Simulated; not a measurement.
# C4B2N2, BLYP: a self-consistent calculation at fixed positions

Program: an electronic-structure code (development build), plane waves with its own PAW datasets. The cell is strained, with displaced atoms. It was generated, and needn't be a real material.

## Input

Lengths are in Å, energies in eV and positions fractional. Keys for the starting density, mixing and convergence are left out.

```yaml
crystal:
  lattice:
    - [3.582919, 0.00972, -0.019029]
    - [0.009843, 3.693094, -0.009604]
    - [-0.019025, -0.009482, 3.684272]
  atoms:
    - { symbol: C, position: [0.516347, 0.28931, 0.228751] }
    - { symbol: C, position: [0.478163, 0.716308, 0.785755] }
    - { symbol: B, position: [0.021132, 0.735016, 0.222869] }
    - { symbol: B, position: [0.024135, 0.225935, 0.736161] }
    - { symbol: "N", position: [0.292704, 0.979097, 0.980507] }
    - { symbol: "N", position: [0.781166, 0.980146, 0.48757] }
    - { symbol: C, position: [0.742278, 0.520857, 0.001057] }
    - { symbol: C, position: [0.292041, 0.477454, 0.50175] }
kpoints:
  mp_grid: { grid: [5, 5, 5], shift: [0.5, 0.5, 0.0] }
magnetization:
  spin_polarized: false
scf:
  occupations: { method: fermi_dirac }
  lower_state_search: "off"
hamiltonian:
  pseudopotentials: { kind: paw }
  xc: blyp
basis:
  ecutwfc: 420
```

## Result

- Free energy: -2088.2056 eV per cell, -261.0257 eV per atom (its zero depends on the PAW datasets)
- Energy extrapolated to zero smearing: -2088.2052 eV per cell
- Valence electrons: 32
- k-points at the start of the run: 63
- Spin: not polarised

Electrons near each atom are the smooth valence density's integral over a sphere (radii in Å: C 1.06, B 1.15, N 1.02). The spheres may overlap, only waves up to 11 Å⁻¹ are summed, and the values aren't ionic charges.

| Atom | Electrons |
|---|---|
| C 1 | 4.41 |
| C 2 | 4.82 |
| B 3 | 4.11 |
| B 4 | 3.97 |
| N 5 | 5.52 |
| N 6 | 5.16 |
| C 7 | 4.93 |
| C 8 | 4.72 |

Long-wave Fourier components of the smooth valence density, as the integral over the cell of the density times exp(-iG·r), in electrons:

| h k l | d, Å | Re | Im |
|---|---|---|---|
| 0 1 0 | 3.693 | 0.70 | 0.98 |
| 0 0 1 | 3.684 | 0.97 | 0.15 |
| 1 0 0 | 3.583 | -2.81 | -0.33 |
| 0 1 -1 | 2.615 | 1.10 | 0.58 |
| 0 1 1 | 2.602 | -1.59 | 1.51 |
| 1 0 -1 | 2.582 | -2.54 | -1.43 |
| 1 1 0 | 2.578 | 1.13 | -0.04 |
| 1 -1 0 | 2.565 | 1.42 | -0.07 |
| 1 0 1 | 2.555 | -0.39 | -1.65 |
| 1 1 -1 | 2.123 | -4.97 | -7.62 |
| 1 -1 -1 | 2.109 | 1.64 | -7.46 |
| 1 1 1 | 2.102 | 3.71 | -7.67 |
| 1 -1 1 | 2.101 | -5.45 | -7.17 |
| 0 2 0 | 1.847 | 3.09 | 0.79 |

This state isn't known to be the ground state.
